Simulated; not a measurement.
# Mg2W2O8, PBE: a self-consistent calculation at fixed positions

Program: an electronic-structure code (development build), plane waves with its own PAW datasets. The cell is disordered. It was generated, and needn't be a real material.

## Input

Lengths are in Å, energies in eV and positions fractional. Keys for the starting density, mixing and convergence are left out.

```yaml
crystal:
  lattice:
    - [5.420775, 0.379085, 0.076413]
    - [-0.228869, 4.958453, 0.469755]
    - [0.983367, 0.151331, 5.188425]
  atoms:
    - { symbol: Mg, position: [0.714497, 0.095367, 0.208308] }
    - { symbol: Mg, position: [0.167488, 0.071892, 0.506892] }
    - { symbol: W, position: [0.441585, 0.581783, 0.374416] }
    - { symbol: W, position: [0.728165, 0.563614, 0.818652] }
    - { symbol: O, position: [0.671312, 0.049093, 0.791727] }
    - { symbol: O, position: [0.365776, 0.857373, 0.814338] }
    - { symbol: O, position: [0.000255, 0.480359, 0.415988] }
    - { symbol: O, position: [0.070792, 0.297311, 0.948242] }
    - { symbol: O, position: [0.406683, 0.253358, 0.750928] }
    - { symbol: O, position: [0.037846, 0.802153, 0.242361] }
    - { symbol: O, position: [0.310006, 0.095119, 0.070588] }
    - { symbol: O, position: [0.024492, 0.872376, 0.913016] }
kpoints:
  mp_grid: { grid: [4, 4, 4], shift: [0.0, 0.5, 0.5] }
magnetization:
  spin_polarized: false
scf:
  occupations: { method: fermi_dirac }
  lower_state_search: "off"
hamiltonian:
  pseudopotentials: { kind: paw }
  xc: pbe
basis:
  ecutwfc: 420
```

## Result

- Free energy: -29128.4119 eV per cell, -2427.3677 eV per atom (its zero depends on the PAW datasets)
- Energy extrapolated to zero smearing: -29128.2685 eV per cell
- Valence electrons: 96
- k-points at the start of the run: 32
- Spin: not polarised

Electrons near each atom are the smooth valence density's integral over a sphere (radii in Å: Mg 1.40, W 1.40, O 0.95). The spheres may overlap, only waves up to 11 Å⁻¹ are summed, and the values aren't ionic charges.

| Atom | Electrons |
|---|---|
| Mg 1 | 9.01 |
| Mg 2 | 9.11 |
| W 3 | 11.96 |
| W 4 | 11.82 |
| O 5 | 5.45 |
| O 6 | 5.39 |
| O 7 | 5.46 |
| O 8 | 5.42 |
| O 9 | 5.45 |
| O 10 | 5.42 |
| O 11 | 5.42 |
| O 12 | 5.43 |

Long-wave Fourier components of the smooth valence density, as its integral over the cell times exp(-iG·r), in electrons:

| h k l | d, Å | Re | Im |
|---|---|---|---|
| 1 0 0 | 5.323 | -1.24 | -3.83 |
| 0 0 1 | 5.143 | 4.34 | 3.78 |
| 0 1 0 | 4.954 | 6.59 | -1.79 |
| 1 0 1 | 4.135 | -1.08 | 3.02 |
| 0 1 1 | 3.781 | 9.94 | -1.66 |
| 1 1 0 | 3.631 | 1.36 | -6.12 |
| 1 -1 0 | 3.622 | 5.32 | -8.04 |
| 0 1 -1 | 3.387 | 6.62 | -1.30 |
| 1 0 -1 | 3.377 | 3.89 | 12.0 |
| 1 1 1 | 3.325 | 5.77 | -6.46 |
| 1 -1 1 | 3.043 | 5.26 | -0.11 |
| 1 -1 -1 | 2.887 | -12.8 | -7.11 |
| 1 1 -1 | 2.703 | -13.5 | 12.2 |
| 2 0 0 | 2.662 | -0.83 | -5.42 |

This state isn't known to be the ground state.
